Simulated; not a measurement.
# C2Zn, PBE: a self-consistent calculation at fixed positions

Program: an electronic-structure code (development build), plane waves with its own PAW datasets. The cell is a known structure type with other elements put in, at an estimated volume. It was generated, and needn't be a real material.

## Input

Lengths are in Å, energies in eV and positions fractional. Keys for the starting density, mixing and convergence are left out.

```yaml
crystal:
  lattice:
    - [0.0, 2.729336, 0.0]
    - [2.729336, 0.0, 0.0]
    - [1.364668, 1.364668, -4.93555]
  atoms:
    - { symbol: C, position: [0.37, 0.37, 0.26] }
    - { symbol: C, position: [0.63, 0.63, 0.74] }
    - { symbol: Zn, position: [0.0, 0.0, 0.0] }
kpoints:
  mp_grid: { grid: [7, 7, 4], shift: [0.0, 0.0, 0.5] }
magnetization:
  spin_polarized: false
scf:
  occupations: { method: fermi_dirac }
  lower_state_search: "off"
hamiltonian:
  pseudopotentials: { kind: paw }
  xc: pbe
basis:
  ecutwfc: 420
```

## Result

- Free energy: -3811.6216 eV per cell, -1270.5405 eV per atom (its zero depends on the PAW datasets)
- Energy extrapolated to zero smearing: -3811.5931 eV per cell
- Valence electrons: 20
- k-points at the start of the run: 56
- Spin: not polarised

Electrons near each atom are the smooth valence density's integral over a sphere (radii in Å: C 1.06, Zn 1.40). The spheres may overlap, only waves up to 11 Å⁻¹ are summed, and the values aren't ionic charges.

| Atom | Electrons |
|---|---|
| C 1 | 3.18 |
| C 2 | 3.18 |
| Zn 3 | 11.59 |

Long-wave Fourier components of the smooth valence density, as its integral over the cell times exp(-iG·r), in electrons:

| h k l | d, Å | Re | Im |
|---|---|---|---|
| 0 0 1 | 4.936 | 9.77 | 0.00 |
| 0 1 0 | 2.631 | 5.25 | 0.00 |
| 0 1 1 | 2.631 | 5.25 | 0.00 |
| 1 0 0 | 2.631 | 5.25 | 0.00 |
| 1 0 1 | 2.631 | 5.25 | 0.00 |
| 0 0 2 | 2.468 | 4.18 | 0.00 |
| 0 1 2 | 2.101 | 8.44 | 0.00 |
| 0 1 -1 | 2.101 | 8.44 | 0.00 |
| 1 0 2 | 2.101 | 8.44 | 0.00 |
| 1 0 -1 | 2.101 | 8.44 | 0.00 |
| 1 1 1 | 1.930 | 8.05 | 0.00 |
| 1 -1 0 | 1.930 | 8.05 | 0.00 |
| 1 1 0 | 1.797 | 5.70 | 0.00 |
| 1 1 2 | 1.797 | 5.70 | 0.00 |

This state isn't known to be the ground state.
